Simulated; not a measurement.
# Co2C2N6, r2SCAN: a self-consistent calculation at fixed positions

Program: an electronic-structure code (development build), plane waves with its own PAW datasets. The cell is a known structure type with other elements put in, then strained and with its atoms displaced. It was generated, and needn't be a real material.

## Input

Lengths are in Å, energies in eV and positions fractional. Keys for the starting density, mixing and convergence are left out.

```yaml
crystal:
  lattice:
    - [4.68052, 0.02101, 0.066221]
    - [-2.322065, 4.054061, -0.045368]
    - [-2.263313, 1.3292, 5.04241]
  atoms:
    - { symbol: Co, position: [0.016526, 0.015776, 0.004581] }
    - { symbol: Co, position: [0.529869, 0.520364, 0.518575] }
    - { symbol: C, position: [0.262473, 0.755851, 0.744706] }
    - { symbol: C, position: [0.76676, 0.248759, 0.263661] }
    - { symbol: "N", position: [0.528731, 0.744049, 0.741121] }
    - { symbol: "N", position: [0.239085, 0.991715, 0.777441] }
    - { symbol: "N", position: [0.986899, 0.455664, 0.727693] }
    - { symbol: "N", position: [0.464727, 0.20943, 0.259735] }
    - { symbol: "N", position: [0.775403, 0.994938, 0.24037] }
    - { symbol: "N", position: [0.04465, 0.499605, 0.28851] }
kpoints:
  mp_grid: { grid: [5, 5, 4], shift: [0.5, 0.5, 0.0] }
magnetization:
  spin_polarized: false
scf:
  occupations: { method: fermi_dirac, width: 0.0143 }
  lower_state_search: "off"
hamiltonian:
  pseudopotentials: { kind: paw }
  xc: r2scan
basis:
  ecutwfc: 500
```

## Result

- Free energy: -13065.7011 eV per cell, -1306.5701 eV per atom (its zero depends on the PAW datasets)
- Energy extrapolated to zero smearing: -13065.6991 eV per cell
- Valence electrons: 72
- k-points at the start of the run: 51
- Spin: not polarised

Electrons near each atom are the smooth valence density's integral over a sphere (radii in Å: Co 1.39, C 1.06, N 1.02). The spheres may overlap, only waves up to 11 Å⁻¹ are summed, and the values aren't ionic charges.

| Atom | Electrons |
|---|---|
| Co 1 | 16.73 |
| Co 2 | 16.57 |
| C 3 | 5.71 |
| C 4 | 5.85 |
| N 5 | 5.17 |
| N 6 | 5.21 |
| N 7 | 4.96 |
| N 8 | 5.05 |
| N 9 | 5.17 |
| N 10 | 5.15 |

Long-wave Fourier components of the smooth valence density, as its integral over the cell times exp(-iG·r), in electrons:

| h k l | d, Å | Re | Im |
|---|---|---|---|
| 0 0 1 | 5.078 | -1.43 | 1.35 |
| 1 0 0 | 3.954 | 1.08 | 0.14 |
| 0 1 0 | 3.933 | 1.20 | -0.26 |
| 1 -1 -1 | 3.878 | 1.32 | -1.42 |
| 1 -1 0 | 3.610 | 16.2 | 1.12 |
| 0 1 1 | 3.577 | 17.2 | -5.59 |
| 1 0 -1 | 3.559 | 16.4 | -1.65 |
| 1 0 1 | 2.811 | 30.4 | -6.02 |
| 0 1 -1 | 2.788 | 35.1 | 0.03 |
| 1 -1 -2 | 2.734 | 29.6 | 1.96 |
| 0 0 2 | 2.539 | 2.37 | -1.89 |
| 1 -1 1 | 2.465 | 1.74 | 1.15 |
| 0 1 2 | 2.431 | 0.35 | 2.74 |
| 1 0 -2 | 2.415 | -1.69 | -1.04 |

This state isn't known to be the ground state.
